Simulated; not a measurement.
# Ti2Ge2Dy2, a composed functional: a self-consistent calculation at fixed positions

Program: an electronic-structure code (development build), plane waves with its own PAW datasets. The cell is disordered. It was generated, and needn't be a real material.

## Input

Lengths are in Å, energies in eV and positions fractional. Keys for the starting density, mixing and convergence are left out.

```yaml
crystal:
  lattice:
    - [4.373862, -0.45384, -1.319968]
    - [0.804019, 5.368177, -0.237058]
    - [-0.414198, -0.380405, 5.522004]
  atoms:
    - { symbol: Ti, position: [0.742986, 0.216398, 0.910281] }
    - { symbol: Ti, position: [0.372852, 0.175009, 0.26845] }
    - { symbol: Ge, position: [0.37674, 0.888488, 0.633904] }
    - { symbol: Ge, position: [0.643478, 0.534215, 0.578059] }
    - { symbol: Dy, position: [0.84192, 0.785024, 0.260802] }
    - { symbol: Dy, position: [0.220071, 0.563019, 0.90834] }
kpoints:
  mp_grid: { grid: [4, 4, 4], shift: [0.5, 0.0, 0.0] }
magnetization:
  spin_polarized: false
scf:
  occupations: { method: fermi_dirac }
  lower_state_search: "off"
hamiltonian:
  pseudopotentials: { kind: paw }
  xc:
    exchange: { pbe: { weight: 1.0, kappa: 1.293, mu: 0.1205 } }
    correlation: pbesol
basis:
  ecutwfc: 420
```

## Result

- Free energy: -34437.6689 eV per cell, -5739.6115 eV per atom (its zero depends on the PAW datasets)
- Energy extrapolated to zero smearing: -34436.9393 eV per cell
- Valence electrons: 92
- k-points at the start of the run: 32
- Spin: not polarised

Electrons near each atom are the smooth valence density's integral over a sphere (radii in Å: Ti 1.40, Ge 1.40, Dy 1.40). The spheres may overlap, only waves up to 11 Å⁻¹ are summed, and the values aren't ionic charges.

| Atom | Electrons |
|---|---|
| Ti 1 | 10.89 |
| Ti 2 | 10.81 |
| Ge 3 | 13.31 |
| Ge 4 | 13.38 |
| Dy 5 | 18.11 |
| Dy 6 | 18.17 |

Long-wave Fourier components of the smooth valence density, as its integral over the cell times exp(-iG·r), in electrons:

| h k l | d, Å | Re | Im |
|---|---|---|---|
| 0 1 0 | 5.392 | -7.88 | 14.8 |
| 0 0 1 | 5.167 | 1.27 | 2.67 |
| 1 0 0 | 4.300 | -10.7 | 1.32 |
| 1 0 -1 | 4.071 | 2.25 | 2.40 |
| 0 1 -1 | 3.954 | -8.54 | 3.13 |
| 0 1 1 | 3.542 | -4.78 | -20.7 |
| 1 1 -1 | 3.417 | -8.78 | 2.93 |
| 1 1 0 | 3.385 | -3.07 | 7.94 |
| 1 -1 0 | 3.339 | -2.36 | -6.99 |
| 1 -1 -1 | 3.104 | 1.04 | 43.4 |
| 1 0 1 | 2.854 | 20.8 | -14.9 |
| 0 2 0 | 2.696 | -2.45 | -6.15 |
| 1 0 -2 | 2.659 | -7.22 | -14.7 |
| 0 0 2 | 2.584 | -6.08 | 2.93 |

This state isn't known to be the ground state.
